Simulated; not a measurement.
# Ru4Tb2Ge4, revPBE +U: a self-consistent calculation at fixed positions

Program: an electronic-structure code (development build), plane waves with its own PAW datasets. The cell is strained, with displaced atoms. It was generated, and needn't be a real material.

## Input

Lengths are in Å, energies in eV and positions fractional. Keys for the starting density, mixing and convergence are left out.

```yaml
crystal:
  lattice:
    - [-2.238216, 6.320926, 4.855679]
    - [4.372117, -0.042835, 0.010335]
    - [2.152546, 1.949688, -4.690671]
  atoms:
    - { symbol: Ru, position: [0.373383, 0.222006, 0.883735] }
    - { symbol: Ru, position: [0.870565, 0.262239, 0.337586] }
    - { symbol: Ru, position: [0.116416, 0.746786, 0.6208] }
    - { symbol: Ru, position: [0.634123, 0.75745, 0.114955] }
    - { symbol: Tb, position: [0.999017, 0.047418, 0.991041] }
    - { symbol: Tb, position: [0.489931, 0.990711, 0.513979] }
    - { symbol: Ge, position: [0.171985, 0.369344, 0.42949] }
    - { symbol: Ge, position: [0.692321, 0.37118, 0.959089] }
    - { symbol: Ge, position: [0.303687, 0.619263, 0.053082] }
    - { symbol: Ge, position: [0.818785, 0.600067, 0.555279] }
kpoints:
  mp_grid: { grid: [3, 5, 4], shift: [0.5, 0.5, 0.5] }
magnetization:
  spin_polarized: false
scf:
  occupations: { method: fermi_dirac }
hamiltonian:
  pseudopotentials: { kind: paw }
  xc: revpbe
  hubbard:
    projectors: all-electron-ortho-atomic
    sites: [{ species: Tb, l: f, u: 6.71, j: 0.96 }]
basis:
  ecutwfc: 420
```

## Result

- Free energy: -60628.3354 eV per cell, -6062.8335 eV per atom (its zero depends on the PAW datasets)
- Energy extrapolated to zero smearing: -60628.2445 eV per cell
- Valence electrons: 158
- k-points at the start of the run: 30
- Spin: not polarised

Electrons near each atom are the smooth valence density's integral over a sphere (radii in Å: Ru 1.40, Tb 1.40, Ge 1.40). The spheres may overlap, only waves up to 11 Å⁻¹ are summed, and the values aren't ionic charges.

| Atom | Electrons |
|---|---|
| Ru 1 | 15.37 |
| Ru 2 | 15.73 |
| Ru 3 | 15.49 |
| Ru 4 | 15.42 |
| Tb 5 | 16.74 |
| Tb 6 | 16.70 |
| Ge 7 | 13.61 |
| Ge 8 | 14.03 |
| Ge 9 | 13.58 |
| Ge 10 | 13.62 |

Eigenvalues of the Hubbard occupation matrices (for one spin):

- Tb 5 4f: 0.01 0.02 0.03 1.00 1.00 1.00 1.00
- Tb 6 4f: 0.01 0.02 0.03 1.00 1.00 1.00 1.00

Long-wave Fourier components of the smooth valence density, as its integral over the cell times exp(-iG·r), in electrons:

| h k l | d, Å | Re | Im |
|---|---|---|---|
| 1 0 0 | 7.689 | 3.69 | 0.58 |
| 0 0 1 | 4.921 | 4.15 | -1.83 |
| 1 0 -1 | 4.734 | -24.5 | 4.53 |
| 0 1 0 | 3.977 | -3.85 | -5.15 |
| 1 -1 -1 | 3.961 | -3.17 | 6.09 |
| 2 0 0 | 3.845 | -3.89 | 0.83 |
| 1 -1 0 | 3.806 | -5.98 | 1.24 |
| 0 1 1 | 3.739 | -1.37 | -1.96 |
| 1 0 1 | 3.732 | -1.13 | -0.05 |
| 2 0 -1 | 3.497 | -4.84 | -4.18 |
| 2 -1 -1 | 3.337 | -2.62 | 5.06 |
| 1 1 0 | 3.311 | -3.74 | -7.18 |
| 2 -1 0 | 3.034 | 22.1 | 3.55 |
| 1 1 1 | 2.973 | 22.3 | -2.54 |

This state isn't known to be the ground state.
